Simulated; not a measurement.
# Eu2Hg4, PBE: a self-consistent calculation at fixed positions

Program: an electronic-structure code (development build), plane waves with its own PAW datasets. The cell is a known structure type with other elements put in, at an estimated volume. It was generated, and needn't be a real material.

## Input

Lengths are in Å, energies in eV and positions fractional. Keys for the starting density, mixing and convergence are left out.

```yaml
crystal:
  lattice:
    - [0.0, 4.248169, 4.248169]
    - [4.248169, 0.0, 4.248169]
    - [4.248169, 4.248169, 0.0]
  atoms:
    - { symbol: Eu, position: [0.0, 0.0, 0.0] }
    - { symbol: Eu, position: [0.25, 0.25, 0.25] }
    - { symbol: Hg, position: [0.625, 0.625, 0.625] }
    - { symbol: Hg, position: [0.125, 0.625, 0.625] }
    - { symbol: Hg, position: [0.625, 0.625, 0.125] }
    - { symbol: Hg, position: [0.625, 0.125, 0.625] }
kpoints:
  mp_grid: { grid: [4, 4, 4], shift: [0.0, 0.0, 0.0] }
magnetization:
  spin_polarized: false
scf:
  occupations: { method: gaussian, width: 0.082 }
  lower_state_search: "off"
hamiltonian:
  pseudopotentials: { kind: paw }
  xc: pbe
basis:
  ecutwfc: 420
```

## Result

- Free energy: -72774.5447 eV per cell, -12129.0908 eV per atom (its zero depends on the PAW datasets)
- Energy extrapolated to zero smearing: -72774.4395 eV per cell
- Valence electrons: 114
- k-points at the start of the run: 8
- Spin: not polarised

Electrons near each atom are the smooth valence density's integral over a sphere (radii in Å: Eu 1.40, Hg 1.40). The spheres may overlap, only waves up to 11 Å⁻¹ are summed, and the values aren't ionic charges.

| Atom | Electrons |
|---|---|
| Eu 1 | 14.72 |
| Eu 2 | 14.72 |
| Hg 3 | 18.63 |
| Hg 4 | 18.63 |
| Hg 5 | 18.63 |
| Hg 6 | 18.63 |

Long-wave Fourier components of the smooth valence density, as its integral over the cell times exp(-iG·r), in electrons:

| h k l | d, Å | Re | Im |
|---|---|---|---|
| 0 0 1 | 4.905 | -10.2 | 10.2 |
| 0 1 0 | 4.905 | -10.2 | 10.2 |
| 1 0 0 | 4.905 | -10.2 | 10.2 |
| 1 1 1 | 4.905 | -10.2 | -10.2 |
| 0 1 -1 | 3.004 | 19.2 | 0.00 |
| 1 0 -1 | 3.004 | 19.2 | 0.00 |
| 1 1 2 | 3.004 | 19.2 | 0.00 |
| 1 2 1 | 3.004 | 19.2 | 0.00 |
| 1 -1 0 | 3.004 | 19.2 | 0.00 |
| 2 1 1 | 3.004 | 19.2 | 0.00 |
| 0 1 2 | 2.562 | 23.5 | 23.5 |
| 0 2 1 | 2.562 | 23.5 | 23.5 |
| 1 0 2 | 2.562 | 23.5 | 23.5 |
| 1 1 -1 | 2.562 | 23.5 | -23.5 |

A later search on this cell and these settings reached a state 12 meV per atom lower, so the state above isn't the ground state.
